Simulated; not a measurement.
# YPd2Si, r2SCAN: a self-consistent calculation at fixed positions

Program: an electronic-structure code (development build), plane waves with its own PAW datasets. The cell is a crystal's, with a point defect. It was generated, and needn't be a real material.

## Input

Lengths are in Å, energies in eV and positions fractional. Keys for the starting density, mixing and convergence are left out.

```yaml
crystal:
  lattice:
    - [-0.041515, 3.882898, 0.05528]
    - [4.141501, -0.041515, 0.133296]
    - [1.890975, 1.854744, -4.932556]
  atoms:
    - { symbol: "Y", position: [0.024099, 0.030623, 0.967258] }
    - { symbol: Pd, position: [0.724256, 0.27361, 0.506144] }
    - { symbol: Pd, position: [0.299511, 0.741875, 0.548594] }
    - { symbol: Si, position: [0.663595, 0.629075, 0.751179] }
kpoints:
  mp_grid: { grid: [5, 5, 4], shift: [0.0, 0.0, 0.0] }
magnetization:
  spin_polarized: false
scf:
  occupations: { method: cold, width: 0.2007 }
  lower_state_search: "off"
hamiltonian:
  pseudopotentials: { kind: paw }
  xc: r2scan
basis:
  ecutwfc: 500
```

## Result

- Free energy: -18471.7249 eV per cell, -4617.9312 eV per atom (its zero depends on the PAW datasets)
- Energy extrapolated to zero smearing: -18471.7228 eV per cell
- Valence electrons: 51
- k-points at the start of the run: 51
- Spin: not polarised

Electrons near each atom are the smooth valence density's integral over a sphere (radii in Å: Y 1.40, Pd 1.40, Si 1.40). The spheres may overlap, only waves up to 11 Å⁻¹ are summed, and the values aren't ionic charges.

| Atom | Electrons |
|---|---|
| Y 1 | 8.81 |
| Pd 2 | 17.51 |
| Pd 3 | 17.78 |
| Si 4 | 4.31 |

Long-wave Fourier components of the smooth valence density, as the integral over the cell of the density times exp(-iG·r), in electrons:

| h k l | d, Å | Re | Im |
|---|---|---|---|
| 0 0 1 | 5.018 | -22.0 | 9.48 |
| 0 1 0 | 3.912 | 2.47 | 0.19 |
| 0 1 1 | 3.739 | 4.26 | -0.82 |
| 1 0 0 | 3.655 | -0.90 | 0.96 |
| 1 0 1 | 3.586 | 14.0 | -2.74 |
| 1 -1 0 | 2.861 | -15.3 | 0.57 |
| 1 1 1 | 2.799 | -14.6 | 5.34 |
| 0 1 -1 | 2.686 | 9.57 | -0.64 |
| 1 0 -1 | 2.570 | 6.61 | -1.03 |
| 0 1 2 | 2.522 | 7.47 | -0.74 |
| 1 1 0 | 2.514 | 23.2 | -4.26 |
| 1 -1 1 | 2.511 | 21.4 | -2.11 |
| 0 0 2 | 2.509 | 21.0 | -4.82 |
| 1 0 2 | 2.499 | -4.39 | 4.67 |

This state isn't known to be the ground state.
